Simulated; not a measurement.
# SrAg, r2SCAN: a self-consistent calculation at fixed positions

Program: an electronic-structure code (development build), plane waves with its own PAW datasets. The cell is a known structure type with other elements put in, at an estimated volume. It was generated, and needn't be a real material.

## Input

Lengths are in Å, energies in eV and positions fractional. Keys for the starting density, mixing and convergence are left out.

```yaml
crystal:
  lattice:
    - [3.87115, 0.0, 0.0]
    - [0.0, 3.87115, 0.0]
    - [0.0, 0.0, 3.87115]
  atoms:
    - { symbol: Sr, position: [0.5, 0.5, 0.5] }
    - { symbol: Ag, position: [0.0, 0.0, 0.0] }
kpoints:
  mp_grid: { grid: [5, 5, 5], shift: [0.0, 0.0, 0.0] }
magnetization:
  spin_polarized: false
scf:
  occupations: { method: fermi_dirac }
  lower_state_search: "off"
hamiltonian:
  pseudopotentials: { kind: paw }
  xc: r2scan
basis:
  ecutwfc: 500
```

## Result

- Free energy: -11159.5413 eV per cell, -5579.7707 eV per atom (its zero depends on the PAW datasets)
- Energy extrapolated to zero smearing: -11159.5213 eV per cell
- Valence electrons: 29
- k-points at the start of the run: 10
- Spin: not polarised

Electrons near each atom are the smooth valence density's integral over a sphere (radii in Å: Sr 1.40, Ag 1.40). The spheres may overlap, only waves up to 11 Å⁻¹ are summed, and the values aren't ionic charges.

| Atom | Electrons |
|---|---|
| Sr 1 | 8.03 |
| Ag 2 | 18.05 |

Long-wave Fourier components of the smooth valence density, as the integral over the cell of the density times exp(-iG·r), in electrons:

| h k l | d, Å | Re | Im |
|---|---|---|---|
| 0 0 1 | 3.871 | 8.86 | 0.00 |
| 0 1 0 | 3.871 | 8.86 | 0.00 |
| 1 0 0 | 3.871 | 8.86 | 0.00 |
| 0 1 1 | 2.737 | 15.8 | 0.00 |
| 0 1 -1 | 2.737 | 15.8 | 0.00 |
| 1 0 1 | 2.737 | 15.8 | 0.00 |
| 1 0 -1 | 2.737 | 15.8 | 0.00 |
| 1 1 0 | 2.737 | 15.8 | 0.00 |
| 1 -1 0 | 2.737 | 15.8 | 0.00 |
| 1 1 1 | 2.235 | 6.53 | 0.00 |
| 1 1 -1 | 2.235 | 6.53 | 0.00 |
| 1 -1 1 | 2.235 | 6.53 | 0.00 |
| 1 -1 -1 | 2.235 | 6.53 | 0.00 |
| 0 0 2 | 1.936 | 10.1 | 0.00 |

This state isn't known to be the ground state.
